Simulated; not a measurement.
# In4Sr2As4, a composed functional: a self-consistent calculation at fixed positions

Program: an electronic-structure code (development build), plane waves with its own PAW datasets. The cell is a crystal's, with a point defect. It was generated, and needn't be a real material.

## Input

Lengths are in Å, energies in eV and positions fractional. Keys for the starting density, mixing and convergence are left out.

```yaml
crystal:
  lattice:
    - [2.131256, 3.62372, 0.098262]
    - [-2.140649, 3.629143, 0.023983]
    - [0.318602, 0.302727, 18.00487]
  atoms:
    - { symbol: In, position: [0.307268, 0.31513, 0.186475] }
    - { symbol: In, position: [0.702175, 0.662181, 0.680836] }
    - { symbol: In, position: [0.391181, 0.373484, 0.322843] }
    - { symbol: In, position: [0.654751, 0.650005, 0.82988] }
    - { symbol: Sr, position: [0.037521, 0.972064, 0.006094] }
    - { symbol: As, position: [0.073073, 0.9127, 0.510583] }
    - { symbol: As, position: [0.359242, 0.304421, 0.61174] }
    - { symbol: Sr, position: [0.672347, 0.713671, 0.115678] }
    - { symbol: As, position: [0.339098, 0.350248, 0.900702] }
    - { symbol: As, position: [0.674665, 0.717589, 0.382997] }
kpoints:
  mp_grid: { grid: [3, 3, 1], shift: [0, 0, 0] }
magnetization:
  spin_polarized: false
scf:
  occupations: { method: fermi_dirac }
hamiltonian:
  pseudopotentials: { kind: paw }
  xc:
    exchange: pbe
    correlation: pbe
    exx: { coeff: 0.142, omega: 0.204 }
basis:
  ecutwfc: 420
```

## Result

The hybrid ran on the mesh above. Its free energy and density were then corrected to a 5×5×1 mesh, by adding the change that a PBE run showed between the two meshes.

- Free energy: -48914.1965 eV per cell, -4891.4197 eV per atom (its zero depends on the PAW datasets)
- Valence electrons: 132
- k-points at the start of the run: 5
- Spin: not polarised

Electrons near each atom are the smooth valence density's integral over a sphere (radii in Å: In 1.40, Sr 1.40, As 1.40). The spheres may overlap, only waves up to 11 Å⁻¹ are summed, and the values aren't ionic charges.

| Atom | Electrons |
|---|---|
| In 1 | 11.77 |
| In 2 | 11.48 |
| In 3 | 11.58 |
| In 4 | 11.49 |
| Sr 5 | 8.16 |
| As 6 | 13.48 |
| As 7 | 13.91 |
| Sr 8 | 8.39 |
| As 9 | 14.13 |
| As 10 | 13.95 |

Long-wave Fourier components of the smooth valence density, as the integral over the cell of the density times exp(-iG·r), in electrons:

| h k l | d, Å | Re | Im |
|---|---|---|---|
| 0 0 1 | 17.989 | -8.00 | 1.97 |
| 0 0 2 | 8.995 | 2.26 | 4.06 |
| 0 0 3 | 5.996 | 1.06 | 11.4 |
| 0 0 4 | 4.497 | -30.4 | 1.35 |
| 0 1 0 | 3.685 | -18.5 | 3.71 |
| 1 0 0 | 3.674 | -23.0 | -7.85 |
| 1 0 1 | 3.633 | -6.58 | -2.38 |
| 1 1 0 | 3.625 | -20.5 | 10.1 |
| 0 1 -1 | 3.619 | -1.78 | -4.83 |
| 0 1 1 | 3.600 | -8.12 | -12.0 |
| 0 0 5 | 3.598 | -1.85 | 4.71 |
| 1 1 1 | 3.577 | 4.02 | 0.02 |
| 1 0 -1 | 3.566 | 3.28 | -1.87 |
| 1 1 -1 | 3.530 | -9.73 | -0.36 |

This state isn't known to be the ground state.
